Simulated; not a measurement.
# Sm2B12, revPBE: a self-consistent calculation at fixed positions

Program: an electronic-structure code (development build), plane waves with its own PAW datasets. The cell matches entry 2104765 of the Crystallography Open Database, at 0.982 times its volume per atom.

## Input

Lengths are in Å, energies in eV and positions fractional. Keys for the starting density, mixing and convergence are left out.

```yaml
crystal:
  lattice:
    - [4.10999917, 0.0, 0.0]
    - [0.0, 8.21999833, 0.0]
    - [0.0, 0.0, 4.10999917]
  atoms:
    - { symbol: Sm, position: [0.5, 0.25, 0.5], spin: 5.0 }
    - { symbol: Sm, position: [0.5, 0.75, 0.5], spin: -5.0 }
    - { symbol: B, position: [0.0, 0.0, 0.29823] }
    - { symbol: B, position: [0.0, 0.5, 0.29823] }
    - { symbol: B, position: [0.0, 0.0, 0.70177] }
    - { symbol: B, position: [0.0, 0.5, 0.70177] }
    - { symbol: B, position: [0.29823, 0.0, 0.0] }
    - { symbol: B, position: [0.29823, 0.5, 0.0] }
    - { symbol: B, position: [0.70177, 0.0, 0.0] }
    - { symbol: B, position: [0.70177, 0.5, 0.0] }
    - { symbol: B, position: [0.0, 0.149115, 0.0] }
    - { symbol: B, position: [0.0, 0.649115, 0.0] }
    - { symbol: B, position: [0.0, 0.350885, 0.0] }
    - { symbol: B, position: [0.0, 0.850885, 0.0] }
kpoints:
  mp_grid: { grid: [5, 3, 5], shift: [0.0, 0.0, 0.0] }
magnetization:
  spin_polarized: true
scf:
  occupations: { method: tetrahedron }
hamiltonian:
  pseudopotentials: { kind: paw }
  xc: revpbe
basis:
  ecutwfc: 420
```

## Result

- Free energy: -18391.4611 eV per cell, -1313.6758 eV per atom (its zero depends on the PAW datasets)
- Valence electrons: 68
- k-points at the start of the run: 12
- Spin: collinear
- Total spin moment of the cell: about 0.0 μB

Electrons near each atom are the smooth valence density's integral over a sphere (radii in Å: Sm 1.40, B 1.15). The spheres may overlap, only waves up to 11 Å⁻¹ are summed, and the values aren't ionic charges. The spin moments are the program's own, from other spheres that don't overlap.

| Atom | Electrons | Spin moment, μB |
|---|---|---|
| Sm 1 | 13.71 | 5.57 |
| Sm 2 | 13.71 | -5.57 |
| B 3 | 3.67 | 0.00 |
| B 4 | 3.67 | 0.00 |
| B 5 | 3.67 | 0.00 |
| B 6 | 3.67 | 0.00 |
| B 7 | 3.67 | 0.00 |
| B 8 | 3.67 | 0.00 |
| B 9 | 3.67 | 0.00 |
| B 10 | 3.67 | 0.00 |
| B 11 | 3.67 | -0.01 |
| B 12 | 3.67 | 0.01 |
| B 13 | 3.67 | -0.01 |
| B 14 | 3.67 | 0.01 |

Long-wave Fourier components of the smooth valence density, as its integral over the cell times exp(-iG·r), in electrons:

| h k l | d, Å | Re | Im |
|---|---|---|---|
| 0 0 1 | 4.110 | -8.42 | 0.00 |
| 1 0 0 | 4.110 | -8.42 | 0.00 |
| 0 2 0 | 4.110 | -8.43 | 0.00 |
| 1 0 1 | 2.906 | 19.1 | 0.00 |
| 1 0 -1 | 2.906 | 19.1 | 0.00 |
| 0 2 1 | 2.906 | 19.1 | 0.00 |
| 0 2 -1 | 2.906 | 19.1 | 0.00 |
| 1 2 0 | 2.906 | 19.1 | 0.00 |
| 1 -2 0 | 2.906 | 19.1 | 0.00 |
| 1 2 1 | 2.373 | -16.9 | 0.00 |
| 1 2 -1 | 2.373 | -16.9 | 0.00 |
| 1 -2 1 | 2.373 | -16.9 | 0.00 |
| 1 -2 -1 | 2.373 | -16.9 | 0.00 |
| 0 0 2 | 2.055 | 13.7 | 0.00 |

This state isn't known to be the ground state. An open f shell has many self-consistent states, and a run often ends in a higher one.
